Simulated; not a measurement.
# Rh4O8H4, r2SCAN: a self-consistent calculation at fixed positions

Program: an electronic-structure code (development build), plane waves with its own PAW datasets. The cell is a known structure type with other elements put in, then strained and with its atoms displaced. It was generated, and needn't be a real material.

## Input

Lengths are in Å, energies in eV and positions fractional. Keys for the starting density, mixing and convergence are left out.

```yaml
crystal:
  lattice:
    - [4.125669, -0.038369, 0.015879]
    - [-0.082875, 9.095805, -0.008944]
    - [0.010348, -0.002698, 2.704197]
  atoms:
    - { symbol: Rh, position: [0.041825, 0.856075, 0.25118] }
    - { symbol: Rh, position: [0.955984, 0.143511, 0.752322] }
    - { symbol: Rh, position: [0.546358, 0.641919, 0.745409] }
    - { symbol: Rh, position: [0.45459, 0.35747, 0.252577] }
    - { symbol: O, position: [0.706239, 0.197732, 0.24869] }
    - { symbol: O, position: [0.296374, 0.802486, 0.748745] }
    - { symbol: O, position: [0.205985, 0.302905, 0.7484] }
    - { symbol: O, position: [0.794949, 0.696646, 0.251859] }
    - { symbol: O, position: [0.199142, 0.054825, 0.249244] }
    - { symbol: O, position: [0.798132, 0.948643, 0.74489] }
    - { symbol: O, position: [0.701143, 0.446977, 0.751446] }
    - { symbol: O, position: [0.302712, 0.552827, 0.256944] }
    - { symbol: H, position: [0.350637, 0.119421, 0.253288] }
    - { symbol: H, position: [0.651983, 0.879832, 0.745278] }
    - { symbol: H, position: [0.8465, 0.381388, 0.749873] }
    - { symbol: H, position: [0.151348, 0.622077, 0.248353] }
kpoints:
  mp_grid: { grid: [4, 2, 7], shift: [0.5, 0.0, 0.0] }
magnetization:
  spin_polarized: false
scf:
  occupations: { method: fermi_dirac }
  lower_state_search: "off"
hamiltonian:
  pseudopotentials: { kind: paw }
  xc: r2scan
basis:
  ecutwfc: 500
```

## Result

- Free energy: -30249.2413 eV per cell, -1890.5776 eV per atom (its zero depends on the PAW datasets)
- Energy extrapolated to zero smearing: -30249.2413 eV per cell
- Valence electrons: 120
- k-points at the start of the run: 28
- Spin: not polarised

Electrons near each atom are the smooth valence density's integral over a sphere (radii in Å: Rh 1.40, O 0.95, H 0.66). The spheres may overlap, only waves up to 11 Å⁻¹ are summed, and the values aren't ionic charges.

| Atom | Electrons |
|---|---|
| Rh 1 | 18.83 |
| Rh 2 | 18.98 |
| Rh 3 | 18.97 |
| Rh 4 | 18.94 |
| O 5 | 6.22 |
| O 6 | 6.19 |
| O 7 | 6.27 |
| O 8 | 6.28 |
| O 9 | 6.33 |
| O 10 | 6.32 |
| O 11 | 6.34 |
| O 12 | 6.31 |
| H 13 | 1.48 |
| H 14 | 1.44 |
| H 15 | 1.46 |
| H 16 | 1.32 |

Long-wave Fourier components of the smooth valence density, as the integral over the cell of the density times exp(-iG·r), in electrons:

| h k l | d, Å | Re | Im |
|---|---|---|---|
| 0 1 0 | 9.095 | -0.28 | -0.14 |
| 0 2 0 | 4.547 | -12.1 | -0.22 |
| 1 0 0 | 4.125 | 0.00 | 0.34 |
| 1 -1 0 | 3.783 | 32.9 | 0.08 |
| 1 1 0 | 3.731 | 32.1 | 0.03 |
| 1 -2 0 | 3.084 | -10.4 | 0.23 |
| 0 3 0 | 3.031 | -0.20 | -0.12 |
| 1 2 0 | 3.028 | 9.38 | 0.09 |
| 0 0 1 | 2.704 | -0.73 | 0.00 |
| 0 1 -1 | 2.593 | 0.26 | -0.45 |
| 0 1 1 | 2.591 | 0.42 | -0.42 |
| 1 -3 0 | 2.465 | -23.5 | 0.39 |
| 1 3 0 | 2.422 | -23.8 | -0.14 |
| 0 2 -1 | 2.326 | -12.5 | -0.29 |

This state isn't known to be the ground state.
